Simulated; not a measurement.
# Sr2FCdO6, a composed functional: a self-consistent calculation at fixed positions

Program: an electronic-structure code (development build), plane waves with its own PAW datasets. The cell is a known structure type with other elements put in, at an estimated volume, with no exact symmetry. It was generated, and needn't be a real material.

## Input

Lengths are in Å, energies in eV and positions fractional. Keys for the starting density, mixing and convergence are left out.

```yaml
crystal:
  lattice:
    - [-0.06611217, 5.49225355, -0.01512182]
    - [5.46303261, -0.0664817, -0.02470068]
    - [2.71415831, 2.72303306, -3.93822314]
  atoms:
    - { symbol: Sr, position: [0.241595, 0.746396, 0.505002] }
    - { symbol: Sr, position: [0.756416, 0.255349, 0.488254] }
    - { symbol: F, position: [0.997825, 0.993389, 0.001469] }
    - { symbol: Cd, position: [0.496264, 0.495319, 0.004485] }
    - { symbol: O, position: [0.244178, 0.230499, 0.51815] }
    - { symbol: O, position: [0.748556, 0.760332, 0.490718] }
    - { symbol: O, position: [0.203476, 0.262676, 0.025083] }
    - { symbol: O, position: [0.797021, 0.729412, 0.984384] }
    - { symbol: O, position: [0.271056, 0.784415, 0.994786] }
    - { symbol: O, position: [0.718059, 0.207565, 0.023292] }
kpoints:
  mp_grid: { grid: [4, 4, 5], shift: [0.5, 0.0, 0.0] }
magnetization:
  spin_polarized: false
scf:
  occupations: { method: gaussian, width: 0.0105 }
  lower_state_search: "off"
hamiltonian:
  pseudopotentials: { kind: paw }
  xc: { exchange: { rpbe: 0.85, b88: 0.15 }, correlation: pbe }
basis:
  ecutwfc: 420
```

## Result

- Free energy: -19580.2690 eV per cell, -1958.0269 eV per atom (its zero depends on the PAW datasets)
- Energy extrapolated to zero smearing: -19580.2686 eV per cell
- Valence electrons: 83
- k-points at the start of the run: 40
- Spin: not polarised

Electrons near each atom are the smooth valence density's integral over a sphere (radii in Å: Sr 1.40, F 0.96, Cd 1.40, O 0.95). The spheres may overlap, only waves up to 11 Å⁻¹ are summed, and the values aren't ionic charges.

| Atom | Electrons |
|---|---|
| Sr 1 | 8.08 |
| Sr 2 | 8.08 |
| F 3 | 6.45 |
| Cd 4 | 19.75 |
| O 5 | 5.51 |
| O 6 | 5.51 |
| O 7 | 5.54 |
| O 8 | 5.53 |
| O 9 | 5.51 |
| O 10 | 5.52 |

Long-wave Fourier components of the smooth valence density, as its integral over the cell times exp(-iG·r), in electrons:

| h k l | d, Å | Re | Im |
|---|---|---|---|
| 1 0 1 | 4.509 | -8.42 | 0.06 |
| 0 1 1 | 4.499 | -11.5 | 0.12 |
| 1 0 0 | 4.485 | -8.10 | -0.36 |
| 0 1 0 | 4.463 | -8.12 | -0.17 |
| 1 -1 0 | 3.920 | 18.3 | -0.79 |
| 0 0 1 | 3.918 | 19.0 | -1.34 |
| 1 1 1 | 3.826 | 18.6 | 0.70 |
| 1 -1 -1 | 2.774 | 16.4 | -0.60 |
| 1 -1 1 | 2.768 | 17.3 | -0.10 |
| 1 1 2 | 2.751 | 17.2 | 0.39 |
| 2 0 1 | 2.745 | 18.4 | 0.91 |
| 0 2 1 | 2.731 | 18.3 | 0.95 |
| 1 1 0 | 2.724 | 16.6 | 0.76 |
| 0 1 2 | 2.364 | -8.70 | 0.47 |

This state isn't known to be the ground state.
